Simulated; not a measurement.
# La4Pd8Si8, PBE: a self-consistent calculation at fixed positions

Program: an electronic-structure code (development build), plane waves with its own PAW datasets. The cell is strained, with displaced atoms. It was generated, and needn't be a real material.

## Input

Lengths are in Å, energies in eV and positions fractional. Keys for the starting density, mixing and convergence are left out.

```yaml
crystal:
  lattice:
    - [2.058242, 6.246528, 4.612285]
    - [6.229799, -2.16933, 4.701783]
    - [2.122924, 2.174135, -4.759962]
  atoms:
    - { symbol: La, position: [0.004403, 0.006023, 0.002794] }
    - { symbol: La, position: [0.987333, 0.506068, 0.506902] }
    - { symbol: La, position: [0.51185, 0.24372, 0.738563] }
    - { symbol: La, position: [0.513515, 0.754214, 0.227106] }
    - { symbol: Pd, position: [0.372881, 0.42458, 0.311306] }
    - { symbol: Pd, position: [0.374548, 0.95109, 0.840653] }
    - { symbol: Pd, position: [0.897461, 0.184092, 0.567965] }
    - { symbol: Pd, position: [0.875214, 0.691214, 0.064182] }
    - { symbol: Pd, position: [0.12413, 0.314309, 0.939734] }
    - { symbol: Pd, position: [0.118678, 0.816845, 0.436537] }
    - { symbol: Pd, position: [0.62092, 0.066003, 0.206718] }
    - { symbol: Pd, position: [0.615401, 0.576438, 0.712503] }
    - { symbol: Si, position: [0.177258, 0.091517, 0.513668] }
    - { symbol: Si, position: [0.190855, 0.602252, 0.039518] }
    - { symbol: Si, position: [0.686012, 0.323793, 0.263669] }
    - { symbol: Si, position: [0.690774, 0.844476, 0.766206] }
    - { symbol: Si, position: [0.302571, 0.160249, 0.227829] }
    - { symbol: Si, position: [0.323893, 0.642707, 0.700915] }
    - { symbol: Si, position: [0.823188, 0.391187, 0.94078] }
    - { symbol: Si, position: [0.804905, 0.914588, 0.474926] }
kpoints:
  mp_grid: { grid: [3, 3, 4], shift: [0.0, 0.0, 0.5] }
magnetization:
  spin_polarized: false
scf:
  occupations: { method: fermi_dirac }
  lower_state_search: "off"
hamiltonian:
  pseudopotentials: { kind: paw }
  xc: pbe
basis:
  ecutwfc: 420
```

## Result

- Free energy: -85884.3415 eV per cell, -4294.2171 eV per atom (its zero depends on the PAW datasets)
- Energy extrapolated to zero smearing: -85884.1928 eV per cell
- Valence electrons: 220
- k-points at the start of the run: 18
- Spin: not polarised

Electrons near each atom are the smooth valence density's integral over a sphere (radii in Å: La 1.40, Pd 1.40, Si 1.40). The spheres may overlap, only waves up to 11 Å⁻¹ are summed, and the values aren't ionic charges.

| Atom | Electrons |
|---|---|
| La 1 | 8.36 |
| La 2 | 8.32 |
| La 3 | 8.35 |
| La 4 | 8.35 |
| Pd 5 | 17.74 |
| Pd 6 | 17.65 |
| Pd 7 | 17.92 |
| Pd 8 | 17.66 |
| Pd 9 | 17.70 |
| Pd 10 | 17.71 |
| Pd 11 | 17.80 |
| Pd 12 | 17.76 |
| Si 13 | 4.13 |
| Si 14 | 3.76 |
| Si 15 | 3.78 |
| Si 16 | 3.86 |
| Si 17 | 4.10 |
| Si 18 | 3.90 |
| Si 19 | 4.01 |
| Si 20 | 4.00 |

Long-wave Fourier components of the smooth valence density, as the integral over the cell of the density times exp(-iG·r), in electrons:

| h k l | d, Å | Re | Im |
|---|---|---|---|
| 1 0 0 | 7.605 | 1.51 | -0.47 |
| 0 1 0 | 7.336 | 3.55 | -2.03 |
| 1 1 0 | 6.360 | -3.97 | -0.73 |
| 0 0 1 | 5.381 | 3.31 | -0.82 |
| 0 1 -1 | 5.106 | -0.93 | 5.15 |
| 1 1 -1 | 4.714 | -90.8 | -7.52 |
| 1 -1 0 | 4.612 | 4.33 | 0.20 |
| 1 0 1 | 4.414 | -4.93 | 0.16 |
| 1 0 -1 | 4.371 | -2.33 | -1.48 |
| 2 1 0 | 3.909 | 3.28 | -3.43 |
| 1 -1 1 | 3.884 | 7.68 | 0.51 |
| 0 1 1 | 3.838 | 9.35 | -0.29 |
| 2 0 0 | 3.802 | 19.2 | -1.65 |
| 1 2 0 | 3.799 | 12.6 | -1.38 |

This state isn't known to be the ground state.
